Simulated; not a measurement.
# Zr2In4Se8, a composed functional: a self-consistent calculation at fixed positions

Program: an electronic-structure code (development build), plane waves with its own PAW datasets. The cell is a known structure type with other elements put in, then strained and with its atoms displaced. It was generated, and needn't be a real material.

## Input

Lengths are in Å, energies in eV and positions fractional. Keys for the starting density, mixing and convergence are left out.

```yaml
crystal:
  lattice:
    - [-0.036914, 5.788562, 5.680902]
    - [5.572997, -0.00202, 5.646008]
    - [5.519745, 5.700415, 0.051232]
  atoms:
    - { symbol: Zr, position: [0.008477, 0.003565, 0.042699] }
    - { symbol: Zr, position: [0.219368, 0.265367, 0.266647] }
    - { symbol: In, position: [0.662866, 0.62897, 0.678003] }
    - { symbol: In, position: [0.150441, 0.601604, 0.606926] }
    - { symbol: In, position: [0.55278, 0.671694, 0.12331] }
    - { symbol: In, position: [0.633899, 0.089796, 0.62929] }
    - { symbol: Se, position: [0.370244, 0.334544, 0.426856] }
    - { symbol: Se, position: [0.376315, 0.883054, 0.883641] }
    - { symbol: Se, position: [0.406396, 0.347435, 0.819681] }
    - { symbol: Se, position: [0.836751, 0.394593, 0.888265] }
    - { symbol: Se, position: [0.878476, 0.333605, 0.431215] }
    - { symbol: Se, position: [0.804238, 0.908611, 0.843114] }
    - { symbol: Se, position: [0.374626, 0.863641, 0.373273] }
    - { symbol: Se, position: [0.854214, 0.860878, 0.398521] }
kpoints:
  mp_grid: { grid: [3, 3, 3], shift: [0.0, 0.5, 0.5] }
magnetization:
  spin_polarized: false
scf:
  occupations: { method: methfessel_paxton, width: 0.0368 }
  lower_state_search: "off"
hamiltonian:
  pseudopotentials: { kind: paw }
  xc: { exchange: r2scan, correlation: pbesol }
basis:
  ecutwfc: 500
```

## Result

- Free energy: -74763.5568 eV per cell, -5340.2541 eV per atom (its zero depends on the PAW datasets)
- Energy extrapolated to zero smearing: -74763.5565 eV per cell
- Valence electrons: 204
- k-points at the start of the run: 14
- Spin: not polarised

Electrons near each atom are the smooth valence density's integral over a sphere (radii in Å: Zr 1.40, In 1.40, Se 1.40). The spheres may overlap, only waves up to 11 Å⁻¹ are summed, and the values aren't ionic charges.

| Atom | Electrons |
|---|---|
| Zr 1 | 10.14 |
| Zr 2 | 10.13 |
| In 3 | 11.75 |
| In 4 | 11.40 |
| In 5 | 11.56 |
| In 6 | 11.86 |
| Se 7 | 15.27 |
| Se 8 | 15.49 |
| Se 9 | 15.15 |
| Se 10 | 15.38 |
| Se 11 | 15.31 |
| Se 12 | 15.32 |
| Se 13 | 15.18 |
| Se 14 | 15.48 |

Long-wave Fourier components of the smooth valence density, as its integral over the cell times exp(-iG·r), in electrons:

| h k l | d, Å | Re | Im |
|---|---|---|---|
| 1 0 0 | 6.582 | -16.5 | 10.9 |
| 0 1 0 | 6.530 | 3.77 | 2.36 |
| 1 1 1 | 6.526 | -6.43 | -27.3 |
| 0 0 1 | 6.448 | -16.9 | 17.8 |
| 1 0 1 | 5.744 | -22.6 | -5.55 |
| 1 1 0 | 5.637 | -7.48 | -2.07 |
| 0 1 1 | 5.564 | 8.14 | 1.61 |
| 2 1 1 | 4.054 | 19.9 | 14.3 |
| 1 -1 0 | 4.029 | 10.8 | 11.8 |
| 0 1 -1 | 3.993 | 10.4 | 13.8 |
| 1 2 1 | 3.966 | 15.5 | 1.20 |
| 1 1 2 | 3.965 | 21.7 | -13.9 |
| 1 0 -1 | 3.954 | 16.8 | 12.9 |
| 2 0 1 | 3.477 | 17.8 | -13.1 |

This state isn't known to be the ground state.
